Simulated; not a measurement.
# MnMg7S8, PBE: a self-consistent calculation at fixed positions

Program: an electronic-structure code (development build), plane waves with its own PAW datasets. The cell is a crystal's, with a point defect. It was generated, and needn't be a real material.

## Input

Lengths are in Å, energies in eV and positions fractional. Keys for the starting density, mixing and convergence are left out.

```yaml
crystal:
  lattice:
    - [0.0, 5.24562756, 5.24562756]
    - [5.24562756, 0.0, 5.24562756]
    - [5.24562756, 5.24562756, 0.0]
  atoms:
    - { symbol: Mn, position: [0.0, 0.0, 0.0], spin: 5.0 }
    - { symbol: Mg, position: [0.0, 0.0, 0.5] }
    - { symbol: Mg, position: [0.0, 0.5, 0.0] }
    - { symbol: Mg, position: [0.0, 0.5, 0.5] }
    - { symbol: Mg, position: [0.5, 0.0, 0.0] }
    - { symbol: Mg, position: [0.5, 0.0, 0.5] }
    - { symbol: Mg, position: [0.5, 0.5, 0.0] }
    - { symbol: Mg, position: [0.5, 0.5, 0.5] }
    - { symbol: S, position: [0.25, 0.25, 0.25] }
    - { symbol: S, position: [0.251746693, 0.251746693, 0.748253307] }
    - { symbol: S, position: [0.251746693, 0.748253307, 0.251746693] }
    - { symbol: S, position: [0.251746693, 0.748253307, 0.748253307] }
    - { symbol: S, position: [0.748253307, 0.251746693, 0.251746693] }
    - { symbol: S, position: [0.748253307, 0.251746693, 0.748253307] }
    - { symbol: S, position: [0.748253307, 0.748253307, 0.251746693] }
    - { symbol: S, position: [0.75, 0.75, 0.75] }
kpoints:
  mp_grid: { grid: [3, 3, 3], shift: [0.0, 0.0, 0.0] }
magnetization:
  spin_polarized: true
scf:
  occupations: { method: fermi_dirac, width: 0.0552 }
hamiltonian:
  pseudopotentials: { kind: paw }
  xc: pbe
basis:
  ecutwfc: 420
```

## Result

- Free energy: -24603.0402 eV per cell, -1537.6900 eV per atom (its zero depends on the PAW datasets)
- Energy extrapolated to zero smearing: -24603.0402 eV per cell
- Valence electrons: 133
- k-points at the start of the run: 4
- Spin: collinear
- Total spin moment of the cell: about 5.0 μB

Electrons near each atom are the smooth valence density's integral over a sphere (radii in Å: Mn 1.40, Mg 1.40, S 1.32). The spheres may overlap, only waves up to 11 Å⁻¹ are summed, and the values aren't ionic charges. The spin moments are the program's own, from other spheres that don't overlap.

| Atom | Electrons | Spin moment, μB |
|---|---|---|
| Mn 1 | 13.90 | 4.32 |
| Mg 2 | 8.96 | 0.00 |
| Mg 3 | 8.96 | 0.00 |
| Mg 4 | 8.96 | 0.00 |
| Mg 5 | 8.96 | 0.00 |
| Mg 6 | 8.96 | 0.00 |
| Mg 7 | 8.96 | 0.00 |
| Mg 8 | 9.00 | 0.03 |
| S 9 | 5.46 | 0.00 |
| S 10 | 5.45 | 0.04 |
| S 11 | 5.45 | 0.04 |
| S 12 | 5.45 | 0.04 |
| S 13 | 5.45 | 0.04 |
| S 14 | 5.45 | 0.04 |
| S 15 | 5.45 | 0.04 |
| S 16 | 5.46 | 0.00 |

Long-wave Fourier components of the smooth valence density, as its integral over the cell times exp(-iG·r), in electrons:

| h k l | d, Å | Re | Im |
|---|---|---|---|
| 0 0 1 | 6.057 | 4.19 | 0.00 |
| 0 1 0 | 6.057 | 4.19 | 0.00 |
| 1 0 0 | 6.057 | 4.19 | 0.00 |
| 1 1 1 | 6.057 | 4.19 | 0.00 |
| 0 1 1 | 5.246 | 4.38 | 0.00 |
| 1 0 1 | 5.246 | 4.38 | 0.00 |
| 1 1 0 | 5.246 | 4.38 | 0.00 |
| 0 1 -1 | 3.709 | 3.82 | 0.00 |
| 1 0 -1 | 3.709 | 3.82 | 0.00 |
| 1 1 2 | 3.709 | 3.82 | 0.00 |
| 1 2 1 | 3.709 | 3.82 | 0.00 |
| 1 -1 0 | 3.709 | 3.82 | 0.00 |
| 2 1 1 | 3.709 | 3.82 | 0.00 |
| 0 1 2 | 3.163 | 3.47 | 0.00 |

This state isn't known to be the ground state.
